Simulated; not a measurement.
# F6NaYCs2, PBE: a self-consistent calculation at fixed positions

Program: an electronic-structure code (development build), plane waves with its own PAW datasets. The cell is a known structure type with other elements put in, then strained and with its atoms displaced. It was generated, and needn't be a real material.

## Input

Lengths are in Å, energies in eV and positions fractional. Keys for the starting density, mixing and convergence are left out.

```yaml
crystal:
  lattice:
    - [-0.067899, 4.503309, 4.400465]
    - [4.543139, -0.020823, 4.353388]
    - [4.504554, 4.417647, 0.017762]
  atoms:
    - { symbol: F, position: [0.763851, 0.245439, 0.239042] }
    - { symbol: F, position: [0.246183, 0.762988, 0.25503] }
    - { symbol: F, position: [0.243351, 0.761983, 0.756789] }
    - { symbol: F, position: [0.752402, 0.240068, 0.76607] }
    - { symbol: F, position: [0.246817, 0.249852, 0.756316] }
    - { symbol: F, position: [0.764474, 0.762321, 0.246433] }
    - { symbol: Na, position: [0.51077, 0.500376, 0.48303] }
    - { symbol: "Y", position: [0.987454, 0.007056, 0.000916] }
    - { symbol: Cs, position: [0.250669, 0.247312, 0.255403] }
    - { symbol: Cs, position: [0.740266, 0.752752, 0.760438] }
kpoints:
  mp_grid: { grid: [4, 4, 4], shift: [0.0, 0.5, 0.5] }
magnetization:
  spin_polarized: false
scf:
  occupations: { method: gaussian, width: 0.0685 }
  lower_state_search: "off"
hamiltonian:
  pseudopotentials: { kind: paw }
  xc: pbe
basis:
  ecutwfc: 420
```

## Result

- Free energy: -21543.1229 eV per cell, -2154.3123 eV per atom (its zero depends on the PAW datasets)
- Energy extrapolated to zero smearing: -21543.1229 eV per cell
- Valence electrons: 80
- k-points at the start of the run: 32
- Spin: not polarised

Electrons near each atom are the smooth valence density's integral over a sphere (radii in Å: F 0.96, Na 1.40, Y 1.40, Cs 1.40). The spheres may overlap, only waves up to 11 Å⁻¹ are summed, and the values aren't ionic charges.

| Atom | Electrons |
|---|---|
| F 1 | 6.72 |
| F 2 | 6.71 |
| F 3 | 6.70 |
| F 4 | 6.73 |
| F 5 | 6.72 |
| F 6 | 6.75 |
| Na 7 | 8.45 |
| Y 8 | 9.17 |
| Cs 9 | 6.72 |
| Cs 10 | 6.71 |

Long-wave Fourier components of the smooth valence density, as its integral over the cell times exp(-iG·r), in electrons:

| h k l | d, Å | Re | Im |
|---|---|---|---|
| 1 0 0 | 5.231 | 1.62 | 1.01 |
| 0 1 0 | 5.156 | 2.49 | -0.36 |
| 1 1 1 | 5.128 | 1.29 | -0.18 |
| 0 0 1 | 5.100 | 1.94 | -0.89 |
| 0 1 1 | 4.557 | 17.2 | -0.50 |
| 1 0 1 | 4.470 | 17.2 | 1.17 |
| 1 1 0 | 4.368 | 17.3 | -0.28 |
| 1 -1 0 | 3.229 | 7.99 | 0.32 |
| 1 0 -1 | 3.163 | 7.60 | 1.33 |
| 1 1 2 | 3.154 | 7.63 | 1.39 |
| 2 1 1 | 3.147 | 7.69 | 1.90 |
| 1 2 1 | 3.143 | 7.68 | 1.08 |
| 0 1 -1 | 3.101 | 7.42 | -1.35 |
| 1 -1 -1 | 2.759 | -1.97 | 1.82 |

This state isn't known to be the ground state.
